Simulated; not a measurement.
# SnAg2S4Ba, PBE: a self-consistent calculation at fixed positions

Program: an electronic-structure code (development build), plane waves with its own PAW datasets. The cell is a known structure type with other elements put in, then strained and with its atoms displaced. It was generated, and needn't be a real material.

## Input

Lengths are in Å, energies in eV and positions fractional. Keys for the starting density, mixing and convergence are left out.

```yaml
crystal:
  lattice:
    - [-3.436311, 3.478556, 4.018787]
    - [3.37057, -3.442475, 3.932066]
    - [3.323691, 3.329855, -3.988057]
  atoms:
    - { symbol: Sn, position: [0.514047, 0.506113, 0.012515] }
    - { symbol: Ag, position: [0.756173, 0.2497, 0.463711] }
    - { symbol: Ag, position: [0.243317, 0.717415, 0.49261] }
    - { symbol: S, position: [0.515704, 0.540109, 0.376459] }
    - { symbol: S, position: [0.463981, 0.856887, 0.030966] }
    - { symbol: S, position: [0.153105, 0.135211, 0.589633] }
    - { symbol: S, position: [0.867441, 0.4881, 0.043256] }
    - { symbol: Ba, position: [0.985565, 0.000594, 0.996037] }
kpoints:
  mp_grid: { grid: [4, 4, 4], shift: [0.5, 0.0, 0.5] }
magnetization:
  spin_polarized: false
scf:
  occupations: { method: fermi_dirac }
  lower_state_search: "off"
hamiltonian:
  pseudopotentials: { kind: paw }
  xc: pbe
basis:
  ecutwfc: 420
```

## Result

- Free energy: -30767.2165 eV per cell, -3845.9021 eV per atom (its zero depends on the PAW datasets)
- Energy extrapolated to zero smearing: -30767.2164 eV per cell
- Valence electrons: 86
- k-points at the start of the run: 32
- Spin: not polarised

Electrons near each atom are the smooth valence density's integral over a sphere (radii in Å: Sn 1.40, Ag 1.40, S 1.32, Ba 1.40). The spheres may overlap, only waves up to 11 Å⁻¹ are summed, and the values aren't ionic charges.

| Atom | Electrons |
|---|---|
| Sn 1 | 12.97 |
| Ag 2 | 18.08 |
| Ag 3 | 18.18 |
| S 4 | 5.64 |
| S 5 | 5.60 |
| S 6 | 5.44 |
| S 7 | 5.60 |
| Ba 8 | 7.36 |

Long-wave Fourier components of the smooth valence density, as the integral over the cell of the density times exp(-iG·r), in electrons:

| h k l | d, Å | Re | Im |
|---|---|---|---|
| 1 0 0 | 5.192 | -6.62 | 0.62 |
| 1 0 -1 | 5.161 | -12.3 | 1.61 |
| 0 1 -1 | 5.148 | -2.67 | -0.94 |
| 0 1 0 | 5.078 | -11.0 | 0.98 |
| 1 -1 0 | 4.852 | -12.6 | 3.19 |
| 0 0 1 | 4.694 | -12.8 | -7.76 |
| 1 1 -1 | 3.975 | -19.1 | 0.64 |
| 1 -1 1 | 3.403 | 30.7 | 0.70 |
| 1 -1 -1 | 3.345 | 29.4 | -6.65 |
| 2 0 -1 | 3.103 | 36.2 | 5.79 |
| 0 2 -1 | 3.048 | 35.5 | 10.4 |
| 1 1 -2 | 3.042 | 36.2 | -13.4 |
| 1 1 0 | 3.025 | 35.6 | -6.24 |
| 2 -1 0 | 2.882 | -3.12 | -4.37 |

This state isn't known to be the ground state.
